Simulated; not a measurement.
# SrFe2As2, a composed functional: a self-consistent calculation at fixed positions

Program: an electronic-structure code (development build), plane waves with its own PAW datasets. The cell is strained, with displaced atoms. It was generated, and needn't be a real material.

## Input

Lengths are in Å, energies in eV and positions fractional. Keys for the starting density, mixing and convergence are left out.

```yaml
crystal:
  lattice:
    - [-2.838271, 2.75328, 0.013248]
    - [0.10218, 2.886113, 6.485592]
    - [2.846227, 2.761324, 0.102347]
  atoms:
    - { symbol: Sr, position: [0.997219, 0.011874, 0.006296] }
    - { symbol: Fe, position: [0.748837, 0.495446, 0.259142], spin: 4.0 }
    - { symbol: Fe, position: [0.24858, 0.487665, 0.758929], spin: -4.0 }
    - { symbol: As, position: [0.659052, 0.726119, 0.656814] }
    - { symbol: As, position: [0.351128, 0.278824, 0.333983] }
kpoints:
  mp_grid: { grid: [3, 2, 3], shift: [0, 0, 0] }
magnetization:
  spin_polarized: true
scf:
  occupations: { method: fermi_dirac }
hamiltonian:
  pseudopotentials: { kind: paw }
  xc: { exchange: pbe, correlation: pbe, exx: { coeff: 0.151 } }
basis:
  ecutwfc: 420
```

## Result

The hybrid ran on the mesh above. Its free energy and density were then corrected to a 5×3×5 mesh, by adding the change that a PBE run showed between the two meshes.

- Free energy: -22220.7426 eV per cell, -4444.1485 eV per atom (its zero depends on the PAW datasets)
- Valence electrons: 72
- k-points at the start of the run: 10
- Spin: collinear
- Total spin moment of the cell: about -0.1 μB

Electrons near each atom are the smooth valence density's integral over a sphere (radii in Å: Sr 1.40, Fe 1.40, As 1.40). The spheres may overlap, only waves up to 11 Å⁻¹ are summed, and the values aren't ionic charges. The spin moments are the program's own, from other spheres that don't overlap.

| Atom | Electrons | Spin moment, μB |
|---|---|---|
| Sr 1 | 8.01 | -0.01 |
| Fe 2 | 15.62 | 2.84 |
| Fe 3 | 15.67 | -2.82 |
| As 4 | 14.28 | -0.01 |
| As 5 | 14.44 | 0.00 |

Long-wave Fourier components of the smooth valence density, as its integral over the cell times exp(-iG·r), in electrons:

| h k l | d, Å | Re | Im |
|---|---|---|---|
| 0 1 0 | 6.421 | -25.8 | -2.08 |
| 0 1 1 | 3.840 | -10.9 | -0.91 |
| 1 1 0 | 3.786 | -11.4 | 0.41 |
| 1 0 0 | 3.769 | -7.22 | 0.52 |
| 0 0 1 | 3.731 | -6.37 | -0.60 |
| 0 2 0 | 3.211 | 8.31 | 2.39 |
| 0 2 1 | 2.984 | 18.9 | -0.95 |
| 1 2 0 | 2.915 | 21.3 | -1.46 |
| 1 -1 0 | 2.893 | 22.6 | 0.08 |
| 1 0 -1 | 2.841 | 1.72 | -2.39 |
| 0 1 -1 | 2.836 | 21.6 | -1.02 |
| 1 1 1 | 2.756 | 0.98 | -0.82 |
| 1 -1 -1 | 2.628 | 22.7 | 0.88 |
| 1 2 1 | 2.571 | 25.8 | 0.49 |

This state isn't known to be the ground state.
